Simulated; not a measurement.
# Li3Ce3, PBE +U: a self-consistent calculation at fixed positions

Program: an electronic-structure code (development build), plane waves with its own PAW datasets. The cell is a known structure type with other elements put in, at an estimated volume. It was generated, and needn't be a real material.

## Input

Lengths are in Å, energies in eV and positions fractional. Keys for the starting density, mixing and convergence are left out.

```yaml
crystal:
  lattice:
    - [5.4334297, 0.0, 0.0]
    - [0.0, 3.34203174, 0.0]
    - [-2.03668449, 0.0, 7.875278]
  atoms:
    - { symbol: Li, position: [0.263, 0.5, 0.336] }
    - { symbol: Li, position: [0.737, 0.5, 0.664] }
    - { symbol: Ce, position: [0.234, 0.0, 0.66], spin: 1.0 }
    - { symbol: Ce, position: [0.766, 0.0, 0.34], spin: -1.0 }
    - { symbol: Li, position: [0.5, 0.5, 0.0] }
    - { symbol: Ce, position: [0.0, 0.0, 0.0], spin: 1.0 }
kpoints:
  mp_grid: { grid: [4, 5, 3], shift: [0.5, 0.5, 0.5] }
magnetization:
  spin_polarized: true
scf:
  occupations: { method: fermi_dirac }
hamiltonian:
  pseudopotentials: { kind: paw }
  xc: pbe
  hubbard:
    projectors: all-electron-ortho-atomic
    sites: [{ species: Ce, l: f, u_eff: 3.21 }]
basis:
  ecutwfc: 420
```

## Result

- Free energy: -20337.7243 eV per cell, -3389.6207 eV per atom (its zero depends on the PAW datasets)
- Energy extrapolated to zero smearing: -20337.6249 eV per cell
- Valence electrons: 45
- k-points at the start of the run: 30 (the crystal's symmetry wasn't imposed)
- Spin: collinear
- Total spin moment of the cell: about 1.3 μB

Electrons near each atom are the smooth valence density's integral over a sphere (radii in Å: Li 1.40, Ce 1.40). The spheres may overlap, only waves up to 11 Å⁻¹ are summed, and the values aren't ionic charges. The spin moments are the program's own, from other spheres that don't overlap.

| Atom | Electrons | Spin moment, μB |
|---|---|---|
| Li 1 | 2.79 | 0.00 |
| Li 2 | 2.78 | 0.00 |
| Ce 3 | 9.46 | 1.10 |
| Ce 4 | 9.46 | -1.11 |
| Li 5 | 2.76 | 0.01 |
| Ce 6 | 9.43 | 1.15 |

Long-wave Fourier components of the smooth valence density, as its integral over the cell times exp(-iG·r), in electrons:

| h k l | d, Å | Re | Im |
|---|---|---|---|
| 0 0 1 | 7.875 | -0.83 | 0.00 |
| 1 0 0 | 5.260 | 7.41 | 0.00 |
| 1 0 -1 | 4.989 | -4.58 | 0.00 |
| 1 0 1 | 3.942 | 11.3 | 0.00 |
| 0 0 2 | 3.938 | 1.12 | 0.00 |
| 1 0 -2 | 3.616 | 10.6 | 0.00 |
| 0 1 0 | 3.342 | 10.1 | 0.00 |
| 0 1 1 | 3.076 | -0.30 | 0.00 |
| 0 1 -1 | 3.076 | -0.30 | 0.00 |
| 1 0 2 | 2.831 | -2.14 | 0.00 |
| 1 1 0 | 2.821 | 6.84 | 0.00 |
| 1 -1 0 | 2.821 | 6.84 | -0.01 |
| 1 1 -1 | 2.777 | -4.48 | 0.00 |
| 1 -1 -1 | 2.777 | -4.48 | -0.01 |

This state isn't known to be the ground state. An open f shell has many self-consistent states, and a run often ends in a higher one.
